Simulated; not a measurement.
# LuPt3, r2SCAN with spin-orbit coupling: a self-consistent calculation at fixed positions

Program: an electronic-structure code (development build), plane waves with its own PAW datasets. The cell is a known structure type with other elements put in, then strained and with its atoms displaced. It was generated, and needn't be a real material.

## Input

Lengths are in Å, energies in eV and positions fractional. Keys for the starting density, mixing and convergence are left out.

```yaml
crystal:
  lattice:
    - [4.002995, -0.010534, -0.01481]
    - [-0.010534, 4.003584, 0.016136]
    - [-0.01481, 0.016136, 3.989004]
  atoms:
    - { symbol: Lu, position: [0.978713, 0.938246, 0.97673] }
    - { symbol: Pt, position: [0.018706, 0.474293, 0.471869] }
    - { symbol: Pt, position: [0.529876, 0.956796, 0.537368] }
    - { symbol: Pt, position: [0.504483, 0.521773, 0.979547] }
kpoints:
  mp_grid: { grid: [5, 5, 5], shift: [0.5, 0.5, 0.0] }
magnetization:
  noncollinear: true
  spin_orbit: true
scf:
  occupations: { method: fermi_dirac, width: 0.0168 }
hamiltonian:
  pseudopotentials: { kind: paw_fr }
  xc: r2scan
basis:
  ecutwfc: 500
```

## Result

- Free energy: -52257.6196 eV per cell, -13064.4049 eV per atom (its zero depends on the PAW datasets)
- Energy extrapolated to zero smearing: -52257.6175 eV per cell
- Valence electrons: 79
- k-points at the start of the run: 63
- Spin: spinor wavefunctions, with every site's spin moment under 0.01 μB

Electrons near each atom are the smooth valence density's integral over a sphere (radii in Å: Lu 1.40, Pt 1.40). The spheres may overlap, only waves up to 11 Å⁻¹ are summed, and the values aren't ionic charges.

| Atom | Electrons |
|---|---|
| Lu 1 | 23.43 |
| Pt 2 | 17.16 |
| Pt 3 | 17.29 |
| Pt 4 | 17.30 |

Long-wave Fourier components of the smooth valence density, as its integral over the cell times exp(-iG·r), in electrons:

| h k l | d, Å | Re | Im |
|---|---|---|---|
| 0 1 0 | 4.003 | 4.77 | 10.8 |
| 1 0 0 | 4.003 | 6.41 | 3.99 |
| 0 0 1 | 3.989 | 6.68 | 5.38 |
| 1 -1 0 | 2.838 | 7.21 | 4.35 |
| 0 1 1 | 2.837 | 3.45 | 11.7 |
| 1 0 -1 | 2.836 | 6.91 | 4.89 |
| 1 1 0 | 2.823 | 4.03 | 5.32 |
| 1 0 1 | 2.815 | 4.84 | -1.25 |
| 0 1 -1 | 2.814 | 7.51 | 1.54 |
| 1 -1 -1 | 2.325 | 36.5 | -11.1 |
| 1 1 1 | 2.305 | 34.8 | 9.07 |
| 1 1 -1 | 2.304 | 36.4 | 4.36 |
| 1 -1 1 | 2.301 | 35.9 | -5.57 |
| 0 2 0 | 2.002 | 26.6 | 12.4 |

This state isn't known to be the ground state.
